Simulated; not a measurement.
# SbZn, HSE06: a self-consistent calculation at fixed positions

Program: an electronic-structure code (development build), plane waves with its own PAW datasets. The cell is a known structure type with other elements put in, then strained and with its atoms displaced. It was generated, and needn't be a real material.

## Input

Lengths are in Å, energies in eV and positions fractional. Keys for the starting density, mixing and convergence are left out.

```yaml
crystal:
  lattice:
    - [0.061722, 2.726427, 2.709562]
    - [2.975681, -0.094403, 2.865687]
    - [2.931806, 2.838677, -0.050528]
  atoms:
    - { symbol: Sb, position: [0.984688, 0.042483, 0.997588] }
    - { symbol: Zn, position: [0.517063, 0.488606, 0.534927] }
kpoints:
  mp_grid: { grid: [3, 3, 3], shift: [0, 0, 0] }
magnetization:
  spin_polarized: false
scf:
  occupations: { method: gaussian, width: 0.0345 }
hamiltonian:
  pseudopotentials: { kind: paw }
  xc: hse06
basis:
  ecutwfc: 420
```

## Result

The hybrid ran on the mesh above. Its free energy and density were then corrected to a 6×5×5 mesh, by adding the change that a PBE run showed between the two meshes.

- Free energy: -9807.2918 eV per cell, -4903.6459 eV per atom (its zero depends on the PAW datasets)
- Valence electrons: 27
- k-points at the start of the run: 14
- Spin: not polarised

Electrons near each atom are the smooth valence density's integral over a sphere (radii in Å: Sb 1.40, Zn 1.40). The spheres may overlap, only waves up to 11 Å⁻¹ are summed, and the values aren't ionic charges.

| Atom | Electrons |
|---|---|
| Sb 1 | 13.04 |
| Zn 2 | 11.17 |

Long-wave Fourier components of the smooth valence density, as its integral over the cell times exp(-iG·r), in electrons:

| h k l | d, Å | Re | Im |
|---|---|---|---|
| 0 1 0 | 3.410 | 0.45 | -3.24 |
| 0 0 1 | 3.342 | 0.93 | 2.10 |
| 1 1 1 | 3.257 | 0.82 | 0.76 |
| 1 0 0 | 3.166 | 0.57 | 1.83 |
| 0 1 1 | 2.921 | 16.6 | -3.36 |
| 1 0 1 | 2.824 | 16.0 | -1.71 |
| 1 1 0 | 2.806 | 16.3 | -1.69 |
| 0 1 -1 | 2.068 | 12.1 | 0.22 |
| 1 2 1 | 2.062 | 12.0 | -3.68 |
| 1 1 2 | 2.039 | 11.7 | -3.82 |
| 1 -1 0 | 2.022 | 11.9 | 0.93 |
| 1 0 -1 | 1.987 | 12.1 | 1.19 |
| 2 1 1 | 1.921 | 11.4 | -2.53 |
| 0 2 1 | 1.777 | -1.41 | -2.09 |

This state isn't known to be the ground state.
